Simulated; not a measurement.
# Ge2Gd2Ti2, PBE: a self-consistent calculation at fixed positions

Program: an electronic-structure code (development build), plane waves with its own PAW datasets. The cell is strained, with displaced atoms. It was generated, and needn't be a real material.

## Input

Lengths are in Å, energies in eV and positions fractional. Keys for the starting density, mixing and convergence are left out.

```yaml
crystal:
  lattice:
    - [0.016468, 4.100779, -0.074965]
    - [4.058523, 0.016468, 0.008482]
    - [2.021436, 2.200561, -7.930845]
  atoms:
    - { symbol: Ge, position: [0.110171, 0.132196, 0.755473] }
    - { symbol: Ge, position: [0.886212, 0.89825, 0.265105] }
    - { symbol: Gd, position: [0.345927, 0.34402, 0.324823] }
    - { symbol: Gd, position: [0.660763, 0.660515, 0.649822] }
    - { symbol: Ti, position: [0.523336, 0.046629, 0.988828] }
    - { symbol: Ti, position: [0.995886, 0.515972, 0.005263] }
kpoints:
  mp_grid: { grid: [5, 5, 3], shift: [0.0, 0.0, 0.5] }
magnetization:
  spin_polarized: false
scf:
  occupations: { method: fermi_dirac }
  lower_state_search: "off"
hamiltonian:
  pseudopotentials: { kind: paw }
  xc: pbe
basis:
  ecutwfc: 420
```

## Result

- Free energy: -32243.1212 eV per cell, -5373.8535 eV per atom (its zero depends on the PAW datasets)
- Energy extrapolated to zero smearing: -32242.2368 eV per cell
- Valence electrons: 88
- k-points at the start of the run: 38
- Spin: not polarised

Electrons near each atom are the smooth valence density's integral over a sphere (radii in Å: Ge 1.40, Gd 1.40, Ti 1.40). The spheres may overlap, only waves up to 11 Å⁻¹ are summed, and the values aren't ionic charges.

| Atom | Electrons |
|---|---|
| Ge 1 | 13.12 |
| Ge 2 | 13.11 |
| Gd 3 | 15.89 |
| Gd 4 | 15.88 |
| Ti 5 | 10.82 |
| Ti 6 | 10.76 |

Long-wave Fourier components of the smooth valence density, as its integral over the cell times exp(-iG·r), in electrons:

| h k l | d, Å | Re | Im |
|---|---|---|---|
| 0 0 1 | 7.894 | 4.21 | -0.91 |
| 1 0 1 | 4.003 | 2.96 | -0.76 |
| 0 0 2 | 3.947 | -16.3 | 1.71 |
| 0 1 0 | 3.935 | 2.11 | -3.06 |
| 1 0 0 | 3.933 | 2.94 | 2.02 |
| 0 1 1 | 3.926 | 3.05 | -3.81 |
| 1 0 2 | 3.292 | 5.95 | 4.80 |
| 0 1 -1 | 3.220 | 7.61 | -3.89 |
| 0 1 2 | 3.207 | 6.44 | 6.88 |
| 1 0 -1 | 3.178 | 8.64 | -1.13 |
| 1 1 1 | 2.896 | 25.2 | 1.40 |
| 1 -1 0 | 2.872 | 25.2 | 0.00 |
| 1 1 2 | 2.739 | -28.7 | 2.19 |
| 1 -1 1 | 2.724 | -24.4 | -2.82 |

This state isn't known to be the ground state.
